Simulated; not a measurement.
# Si2Os2Nd, PBE: a self-consistent calculation at fixed positions

Program: an electronic-structure code (development build), plane waves with its own PAW datasets. The cell matches entry 1538246 of the Crystallography Open Database, at 0.987 times its volume per atom.

## Input

Lengths are in Å, energies in eV and positions fractional. Keys for the starting density, mixing and convergence are left out.

```yaml
crystal:
  lattice:
    - [0.0, 4.145063, 0.0]
    - [4.145063, 0.0, 0.0]
    - [2.072531, 2.072531, -4.917328]
  atoms:
    - { symbol: Si, position: [0.375, 0.375, 0.25] }
    - { symbol: Si, position: [0.625, 0.625, 0.75] }
    - { symbol: Os, position: [0.75, 0.25, 0.5] }
    - { symbol: Os, position: [0.25, 0.75, 0.5] }
    - { symbol: Nd, position: [0.0, 0.0, 0.0] }
kpoints:
  mp_grid: { grid: [5, 5, 4], shift: [0.0, 0.0, 0.0] }
magnetization:
  spin_polarized: false
scf:
  occupations: { method: fermi_dirac }
  lower_state_search: "off"
hamiltonian:
  pseudopotentials: { kind: paw }
  xc: pbe
basis:
  ecutwfc: 420
```

## Result

- Free energy: -31373.6932 eV per cell, -6274.7386 eV per atom (its zero depends on the PAW datasets)
- Energy extrapolated to zero smearing: -31373.4378 eV per cell
- Valence electrons: 54
- k-points at the start of the run: 33
- Spin: not polarised

Electrons near each atom are the smooth valence density's integral over a sphere (radii in Å: Si 1.40, Os 1.40, Nd 1.40). The spheres may overlap, only waves up to 11 Å⁻¹ are summed, and the values aren't ionic charges.

| Atom | Electrons |
|---|---|
| Si 1 | 4.08 |
| Si 2 | 4.08 |
| Os 3 | 15.10 |
| Os 4 | 15.10 |
| Nd 5 | 11.56 |

Long-wave Fourier components of the smooth valence density, as its integral over the cell times exp(-iG·r), in electrons:

| h k l | d, Å | Re | Im |
|---|---|---|---|
| 0 0 1 | 4.917 | -15.5 | 0.00 |
| 0 1 0 | 3.820 | 5.87 | 0.00 |
| 0 1 1 | 3.820 | 5.87 | 0.00 |
| 1 0 0 | 3.820 | 5.87 | 0.00 |
| 1 0 1 | 3.820 | 5.87 | 0.00 |
| 1 1 1 | 2.931 | -9.43 | 0.00 |
| 1 -1 0 | 2.931 | -9.43 | 0.00 |
| 0 1 -1 | 2.571 | 6.12 | 0.00 |
| 1 0 -1 | 2.571 | 6.12 | 0.00 |
| 0 1 2 | 2.571 | 6.12 | 0.00 |
| 1 0 2 | 2.571 | 6.12 | 0.00 |
| 1 1 0 | 2.518 | 19.7 | 0.00 |
| 1 1 2 | 2.518 | 19.7 | 0.00 |
| 1 -1 1 | 2.518 | 19.7 | 0.00 |

This state isn't known to be the ground state.
